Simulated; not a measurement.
# Nb2B2O8, a composed functional: a self-consistent calculation at fixed positions

Program: an electronic-structure code (development build), plane waves with its own PAW datasets. The cell is disordered. It was generated, and needn't be a real material.

## Input

Lengths are in Å, energies in eV and positions fractional. Keys for the starting density, mixing and convergence are left out.

```yaml
crystal:
  lattice:
    - [4.980147, 0.845567, -0.687285]
    - [0.275806, 4.540622, -0.67907]
    - [-0.446335, -0.336084, 5.023159]
  atoms:
    - { symbol: Nb, position: [0.189087, 0.654035, 0.483607] }
    - { symbol: Nb, position: [0.192885, 0.037111, 0.058793] }
    - { symbol: B, position: [0.021224, 0.524432, 0.865345] }
    - { symbol: B, position: [0.706212, 0.319039, 0.710787] }
    - { symbol: O, position: [0.832591, 0.456595, 0.14791] }
    - { symbol: O, position: [0.739567, 0.582395, 0.486067] }
    - { symbol: O, position: [0.976813, 0.23949, 0.479819] }
    - { symbol: O, position: [0.607992, 0.758729, 0.781269] }
    - { symbol: O, position: [0.823028, 0.820499, 0.099396] }
    - { symbol: O, position: [0.499835, 0.590166, 0.181284] }
    - { symbol: O, position: [0.420762, 0.332633, 0.885732] }
    - { symbol: O, position: [0.578651, 0.96923, 0.524605] }
kpoints:
  mp_grid: { grid: [4, 4, 4], shift: [0.0, 0.5, 0.5] }
magnetization:
  spin_polarized: false
scf:
  occupations: { method: fermi_dirac }
  lower_state_search: "off"
hamiltonian:
  pseudopotentials: { kind: paw }
  xc: { exchange: { b88: 0.16, rpw86: 0.84 }, correlation: lyp }
basis:
  ecutwfc: 420
```

## Result

- Free energy: -14041.4650 eV per cell, -1170.1221 eV per atom (its zero depends on the PAW datasets)
- Energy extrapolated to zero smearing: -14041.3377 eV per cell
- Valence electrons: 80
- k-points at the start of the run: 32
- Spin: not polarised

Electrons near each atom are the smooth valence density's integral over a sphere (radii in Å: Nb 1.40, B 1.15, O 0.95). The spheres may overlap, only waves up to 11 Å⁻¹ are summed, and the values aren't ionic charges.

| Atom | Electrons |
|---|---|
| Nb 1 | 11.08 |
| Nb 2 | 11.06 |
| B 3 | 2.68 |
| B 4 | 2.61 |
| O 5 | 5.60 |
| O 6 | 5.63 |
| O 7 | 5.57 |
| O 8 | 5.60 |
| O 9 | 5.56 |
| O 10 | 5.57 |
| O 11 | 5.55 |
| O 12 | 5.52 |

Long-wave Fourier components of the smooth valence density, as the integral over the cell of the density times exp(-iG·r), in electrons:

| h k l | d, Å | Re | Im |
|---|---|---|---|
| 1 0 0 | 4.857 | -0.17 | 2.16 |
| 0 0 1 | 4.844 | -0.72 | -4.65 |
| 0 1 0 | 4.396 | -7.23 | 8.94 |
| 1 0 -1 | 3.808 | -1.93 | 4.06 |
| 1 1 0 | 3.647 | -3.38 | -10.6 |
| 0 1 -1 | 3.575 | 2.84 | -6.15 |
| 1 1 -1 | 3.416 | 5.72 | 1.45 |
| 1 0 1 | 3.146 | -1.92 | -9.12 |
| 0 1 1 | 3.009 | 6.33 | -1.80 |
| 1 -1 0 | 2.974 | 4.66 | -0.78 |
| 1 1 1 | 2.583 | -5.55 | -6.10 |
| 1 -1 1 | 2.535 | 11.6 | -11.2 |
| 1 -1 -1 | 2.534 | 17.5 | -8.80 |
| 2 0 0 | 2.429 | -3.10 | -4.52 |

This state isn't known to be the ground state.
